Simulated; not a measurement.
# Cu2F4, ωPBEh: a self-consistent calculation at fixed positions

Program: an electronic-structure code (development build), plane waves with its own PAW datasets. The cell is a known structure type with other elements put in, then strained and with its atoms displaced. It was generated, and needn't be a real material.

## Input

Lengths are in Å, energies in eV and positions fractional. Keys for the starting density, mixing and convergence are left out.

```yaml
crystal:
  lattice:
    - [4.651107, -0.004258, 0.011185]
    - [-0.004258, 4.630705, -0.016069]
    - [0.007451, -0.010705, 3.090765]
  atoms:
    - { symbol: Cu, position: [0.013054, 0.010947, 0.055026], spin: 1.0 }
    - { symbol: Cu, position: [0.533336, 0.504167, 0.393503], spin: -1.0 }
    - { symbol: F, position: [0.291265, 0.282388, 0.016293] }
    - { symbol: F, position: [0.159213, 0.847823, 0.492317] }
    - { symbol: F, position: [0.67744, 0.702868, 0.057233] }
    - { symbol: F, position: [0.794279, 0.186272, 0.415147] }
kpoints:
  mp_grid: { grid: [4, 4, 6], shift: [0, 0, 0] }
magnetization:
  spin_polarized: true
scf:
  occupations: { method: methfessel_paxton, width: 0.0473 }
hamiltonian:
  pseudopotentials: { kind: paw }
  xc: wpbeh
basis:
  ecutwfc: 420
```

## Result

- Free energy: -16479.0630 eV per cell, -2746.5105 eV per atom (its zero depends on the PAW datasets)
- Energy extrapolated to zero smearing: -16479.0630 eV per cell
- Valence electrons: 66
- k-points at the start of the run: 52
- Spin: collinear
- Total spin moment of the cell: about 0.0 μB

Electrons near each atom are the smooth valence density's integral over a sphere (radii in Å: Cu 1.40, F 0.96). The spheres may overlap, only waves up to 11 Å⁻¹ are summed, and the values aren't ionic charges. The spin moments are the program's own, from other spheres that don't overlap.

| Atom | Electrons | Spin moment, μB |
|---|---|---|
| Cu 1 | 20.23 | 0.78 |
| Cu 2 | 19.97 | -0.71 |
| F 3 | 6.81 | -0.01 |
| F 4 | 6.87 | 0.04 |
| F 5 | 7.00 | -0.07 |
| F 6 | 6.87 | 0.04 |

Long-wave Fourier components of the smooth valence density, as its integral over the cell times exp(-iG·r), in electrons:

| h k l | d, Å | Re | Im |
|---|---|---|---|
| 1 0 0 | 4.651 | 1.09 | 2.36 |
| 0 1 0 | 4.631 | 3.02 | -1.53 |
| 1 -1 0 | 3.284 | 34.3 | -4.04 |
| 1 1 0 | 3.279 | 31.2 | -6.62 |
| 0 0 1 | 3.091 | 2.69 | -19.7 |
| 1 0 1 | 2.580 | 20.2 | -0.05 |
| 0 1 -1 | 2.579 | 17.2 | -4.99 |
| 1 0 -1 | 2.568 | 10.9 | -7.46 |
| 0 1 1 | 2.562 | 15.0 | 1.55 |
| 2 0 0 | 2.325 | 11.3 | -10.4 |
| 0 2 0 | 2.315 | 12.3 | -2.15 |
| 1 -1 1 | 2.260 | 15.6 | -8.16 |
| 1 1 -1 | 2.251 | -10.4 | 12.0 |
| 1 1 1 | 2.247 | -16.4 | -13.1 |

This state isn't known to be the ground state.
